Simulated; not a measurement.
# La3Sn7Co2, a composed functional: a self-consistent calculation at fixed positions

Program: an electronic-structure code (development build), plane waves with its own PAW datasets. The cell is strained, with displaced atoms. It was generated, and needn't be a real material.

## Input

Lengths are in Å, energies in eV and positions fractional. Keys for the starting density, mixing and convergence are left out.

```yaml
crystal:
  lattice:
    - [4.499963, 0.006408, 0.015021]
    - [2.230715, -13.451958, 0.055857]
    - [-0.015054, 0.016115, -4.542425]
  atoms:
    - { symbol: La, position: [0.157457, 0.634311, 0.048418] }
    - { symbol: La, position: [0.838593, 0.364198, 0.970335] }
    - { symbol: Sn, position: [0.091485, 0.814785, 0.522168] }
    - { symbol: Sn, position: [0.921944, 0.168001, 0.501024] }
    - { symbol: La, position: [0.482034, 0.986042, 0.543375] }
    - { symbol: Sn, position: [0.972843, 0.996506, 0.012099] }
    - { symbol: Sn, position: [0.265316, 0.430289, 0.499642] }
    - { symbol: Sn, position: [0.687703, 0.578578, 0.461886] }
    - { symbol: Sn, position: [0.450294, 0.170805, 0.97362] }
    - { symbol: Sn, position: [0.561023, 0.826154, 0.986599] }
    - { symbol: Co, position: [0.385146, 0.255622, 0.477794] }
    - { symbol: Co, position: [0.604669, 0.762824, 0.490821] }
kpoints:
  mp_grid: { grid: [4, 2, 4], shift: [0.0, 0.0, 0.0] }
magnetization:
  spin_polarized: false
scf:
  occupations: { method: fermi_dirac }
  lower_state_search: "off"
hamiltonian:
  pseudopotentials: { kind: paw }
  xc: { exchange: { b88: 0.35, slater: 0.65 }, correlation: lyp }
basis:
  ecutwfc: 420
```

## Result

- Free energy: -69713.0113 eV per cell, -5809.4176 eV per atom (its zero depends on the PAW datasets)
- Energy extrapolated to zero smearing: -69712.8924 eV per cell
- Valence electrons: 165
- k-points at the start of the run: 20
- Spin: not polarised

Electrons near each atom are the smooth valence density's integral over a sphere (radii in Å: La 1.40, Sn 1.40, Co 1.39). The spheres may overlap, only waves up to 11 Å⁻¹ are summed, and the values aren't ionic charges.

| Atom | Electrons |
|---|---|
| La 1 | 8.26 |
| La 2 | 8.19 |
| Sn 3 | 12.59 |
| Sn 4 | 12.43 |
| La 5 | 8.44 |
| Sn 6 | 12.38 |
| Sn 7 | 12.47 |
| Sn 8 | 12.45 |
| Sn 9 | 12.45 |
| Sn 10 | 12.56 |
| Co 11 | 16.95 |
| Co 12 | 17.28 |

Long-wave Fourier components of the smooth valence density, as its integral over the cell times exp(-iG·r), in electrons:

| h k l | d, Å | Re | Im |
|---|---|---|---|
| 0 1 0 | 13.455 | 11.5 | 2.55 |
| 0 2 0 | 6.727 | -26.8 | 3.06 |
| 0 0 1 | 4.542 | -33.6 | -1.03 |
| 0 3 0 | 4.485 | -19.3 | -0.67 |
| 1 0 0 | 4.440 | -18.6 | -0.43 |
| 1 1 0 | 4.436 | -14.4 | 1.32 |
| 0 1 -1 | 4.313 | 12.5 | -6.75 |
| 0 1 1 | 4.294 | 15.8 | 4.34 |
| 1 -1 0 | 4.027 | 18.5 | 5.44 |
| 1 2 0 | 4.018 | 29.9 | -0.70 |
| 0 2 -1 | 3.777 | 25.0 | -2.05 |
| 0 2 1 | 3.752 | 15.3 | -2.01 |
| 1 -2 0 | 3.457 | 14.6 | 2.98 |
| 1 3 0 | 3.447 | 15.7 | -5.37 |

This state isn't known to be the ground state.
